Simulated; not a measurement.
# LuS2Rb, PBE: a self-consistent calculation at fixed positions

Program: an electronic-structure code (development build), plane waves with its own PAW datasets. The cell is strained, with displaced atoms. It was generated, and needn't be a real material.

## Input

Lengths are in Å, energies in eV and positions fractional. Keys for the starting density, mixing and convergence are left out.

```yaml
crystal:
  lattice:
    - [1.978358, 3.429752, -0.001014]
    - [-1.986097, 3.43422, -0.003131]
    - [0.006617, -2.292555, 7.558576]
  atoms:
    - { symbol: Lu, position: [0.493675, 0.494956, 0.484608] }
    - { symbol: S, position: [0.255213, 0.189994, 0.697551] }
    - { symbol: S, position: [0.735161, 0.798008, 0.296905] }
    - { symbol: Rb, position: [0.97503, 0.015088, 0.014819] }
kpoints:
  mp_grid: { grid: [5, 5, 3], shift: [0.0, 0.5, 0.5] }
magnetization:
  spin_polarized: false
scf:
  occupations: { method: fermi_dirac }
  lower_state_search: "off"
hamiltonian:
  pseudopotentials: { kind: paw }
  xc: pbe
basis:
  ecutwfc: 420
```

## Result

- Free energy: -19810.9173 eV per cell, -4952.7293 eV per atom (its zero depends on the PAW datasets)
- Energy extrapolated to zero smearing: -19810.9173 eV per cell
- Valence electrons: 46
- k-points at the start of the run: 38
- Spin: not polarised

Electrons near each atom are the smooth valence density's integral over a sphere (radii in Å: Lu 1.40, S 1.32, Rb 1.40). The spheres may overlap, only waves up to 11 Å⁻¹ are summed, and the values aren't ionic charges.

| Atom | Electrons |
|---|---|
| Lu 1 | 22.80 |
| S 2 | 5.35 |
| S 3 | 5.46 |
| Rb 4 | 7.51 |

Long-wave Fourier components of the smooth valence density, as its integral over the cell times exp(-iG·r), in electrons:

| h k l | d, Å | Re | Im |
|---|---|---|---|
| 0 0 1 | 7.557 | -18.7 | -2.95 |
| 0 0 2 | 3.779 | 18.0 | 2.49 |
| 0 1 0 | 3.397 | -11.2 | -0.94 |
| 1 1 -1 | 3.394 | -13.3 | 1.20 |
| 1 0 0 | 3.391 | -13.9 | 0.04 |
| 0 1 -1 | 3.290 | 16.4 | -1.30 |
| 1 1 0 | 3.284 | 16.6 | 1.16 |
| 1 0 -1 | 3.282 | 16.7 | 0.05 |
| 1 1 -2 | 2.937 | 25.7 | -0.91 |
| 0 1 1 | 2.937 | 24.9 | 1.63 |
| 1 0 1 | 2.935 | 25.9 | 2.82 |
| 0 1 -2 | 2.741 | -11.1 | 2.95 |
| 1 1 1 | 2.735 | -9.85 | -2.60 |
| 1 0 -2 | 2.735 | -9.74 | 3.69 |

This state isn't known to be the ground state.
